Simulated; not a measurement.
# HoGa3, PBEsol: a self-consistent calculation at fixed positions

Program: an electronic-structure code (development build), plane waves with its own PAW datasets. The cell matches entry 1522286 of the Crystallography Open Database, at 1.002 times its volume per atom.

## Input

Lengths are in Å, energies in eV and positions fractional. Keys for the starting density, mixing and convergence are left out.

```yaml
crystal:
  lattice:
    - [4.228902, 0.0, 0.0]
    - [0.0, 4.228902, 0.0]
    - [0.0, 0.0, 4.228902]
  atoms:
    - { symbol: Ho, position: [0.0, 0.0, 0.0] }
    - { symbol: Ga, position: [0.0, 0.5, 0.5] }
    - { symbol: Ga, position: [0.5, 0.0, 0.5] }
    - { symbol: Ga, position: [0.5, 0.5, 0.0] }
kpoints:
  mp_grid: { grid: [4, 4, 4], shift: [0.5, 0.5, 0.5] }
magnetization:
  spin_polarized: false
scf:
  occupations: { method: methfessel_paxton, width: 0.1562 }
  lower_state_search: "off"
hamiltonian:
  pseudopotentials: { kind: paw }
  xc: pbesol
basis:
  ecutwfc: 420
```

## Result

- Free energy: -22437.2728 eV per cell, -5609.3182 eV per atom (its zero depends on the PAW datasets)
- Energy extrapolated to zero smearing: -22437.2530 eV per cell
- Valence electrons: 60
- k-points at the start of the run: 4
- Spin: not polarised

Electrons near each atom are the smooth valence density's integral over a sphere (radii in Å: Ho 1.40, Ga 1.40). The spheres may overlap, only waves up to 11 Å⁻¹ are summed, and the values aren't ionic charges.

| Atom | Electrons |
|---|---|
| Ho 1 | 19.02 |
| Ga 2 | 11.94 |
| Ga 3 | 11.94 |
| Ga 4 | 11.94 |

Long-wave Fourier components of the smooth valence density, as its integral over the cell times exp(-iG·r), in electrons:

| h k l | d, Å | Re | Im |
|---|---|---|---|
| 0 0 1 | 4.229 | 5.87 | 0.00 |
| 0 1 0 | 4.229 | 5.87 | 0.00 |
| 1 0 0 | 4.229 | 5.87 | 0.00 |
| 0 1 1 | 2.990 | 4.43 | 0.00 |
| 0 1 -1 | 2.990 | 4.43 | 0.00 |
| 1 0 1 | 2.990 | 4.43 | 0.00 |
| 1 0 -1 | 2.990 | 4.43 | 0.00 |
| 1 1 0 | 2.990 | 4.43 | 0.00 |
| 1 -1 0 | 2.990 | 4.43 | 0.00 |
| 1 1 1 | 2.442 | 35.4 | 0.00 |
| 1 1 -1 | 2.442 | 35.4 | 0.00 |
| 1 -1 1 | 2.442 | 35.4 | 0.00 |
| 1 -1 -1 | 2.442 | 35.4 | 0.00 |
| 0 0 2 | 2.115 | 31.6 | 0.00 |

This state isn't known to be the ground state.
